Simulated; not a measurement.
# F4V2, a composed functional: a self-consistent calculation at fixed positions

Program: an electronic-structure code (development build), plane waves with its own PAW datasets. The cell is a known structure type with other elements put in, at an estimated volume. It was generated, and needn't be a real material.

## Input

Lengths are in Å, energies in eV and positions fractional. Keys for the starting density, mixing and convergence are left out.

```yaml
crystal:
  lattice:
    - [4.85335629, 0.0, 0.0]
    - [0.0, 4.85335629, 0.0]
    - [0.0, 0.0, 3.21866152]
  atoms:
    - { symbol: F, position: [0.30369, 0.30369, 0.0], spin: 0.0 }
    - { symbol: F, position: [0.19631, 0.80369, 0.5], spin: 0.0 }
    - { symbol: F, position: [0.69631, 0.69631, 0.0], spin: 0.0 }
    - { symbol: F, position: [0.80369, 0.19631, 0.5], spin: 0.0 }
    - { symbol: V, position: [0.0, 0.0, 0.0], spin: 2.0 }
    - { symbol: V, position: [0.5, 0.5, 0.5], spin: 2.0 }
kpoints:
  mp_grid: { grid: [2, 2, 3], shift: [0, 0, 0] }
magnetization:
  spin_polarized: true
scf:
  occupations: { method: cold, width: 0.1319 }
  lower_state_search: full
hamiltonian:
  pseudopotentials: { kind: paw }
  xc:
    exchange: pbe
    correlation: pbe
    exx: { coeff: 0.278, omega: 0.117 }
basis:
  ecutwfc: 420
```

## Result

The hybrid ran on the mesh above. Its free energy and density were then corrected to a 4×4×6 mesh, by adding the change that a PBE run showed between the two meshes.

- Free energy: -9062.3311 eV per cell, -1510.3885 eV per atom (its zero depends on the PAW datasets)
- Valence electrons: 54
- Spin: collinear
- Total spin moment of the cell: about 0.0 μB

Electrons near each atom are the smooth valence density's integral over a sphere (radii in Å: F 0.96, V 1.40). The spheres may overlap, only waves up to 11 Å⁻¹ are summed, and the values aren't ionic charges. The spin moments are the program's own, from other spheres that don't overlap.

| Atom | Electrons | Spin moment, μB |
|---|---|---|
| F 1 | 6.79 | 0.01 |
| F 2 | 6.79 | -0.01 |
| F 3 | 6.79 | 0.01 |
| F 4 | 6.79 | -0.01 |
| V 5 | 12.17 | -2.30 |
| V 6 | 12.17 | 2.30 |

Long-wave Fourier components of the smooth valence density, as its integral over the cell times exp(-iG·r), in electrons:

| h k l | d, Å | Re | Im |
|---|---|---|---|
| 1 1 0 | 3.432 | 20.7 | 0.00 |
| 1 -1 0 | 3.432 | 20.7 | 0.00 |
| 0 1 1 | 2.682 | 8.67 | 0.00 |
| 0 1 -1 | 2.682 | 8.67 | 0.00 |
| 1 0 1 | 2.682 | 8.67 | 0.00 |
| 1 0 -1 | 2.682 | 8.67 | 0.00 |
| 0 2 0 | 2.427 | -0.68 | 0.00 |
| 2 0 0 | 2.427 | -0.68 | 0.00 |
| 1 1 1 | 2.348 | -16.7 | 0.00 |
| 1 1 -1 | 2.348 | -16.7 | 0.00 |
| 1 -1 1 | 2.348 | 16.7 | 0.00 |
| 1 -1 -1 | 2.348 | 16.7 | 0.00 |
| 1 2 0 | 2.171 | 10.3 | 0.00 |
| 1 -2 0 | 2.171 | -10.3 | 0.00 |

This state isn't known to be the ground state.
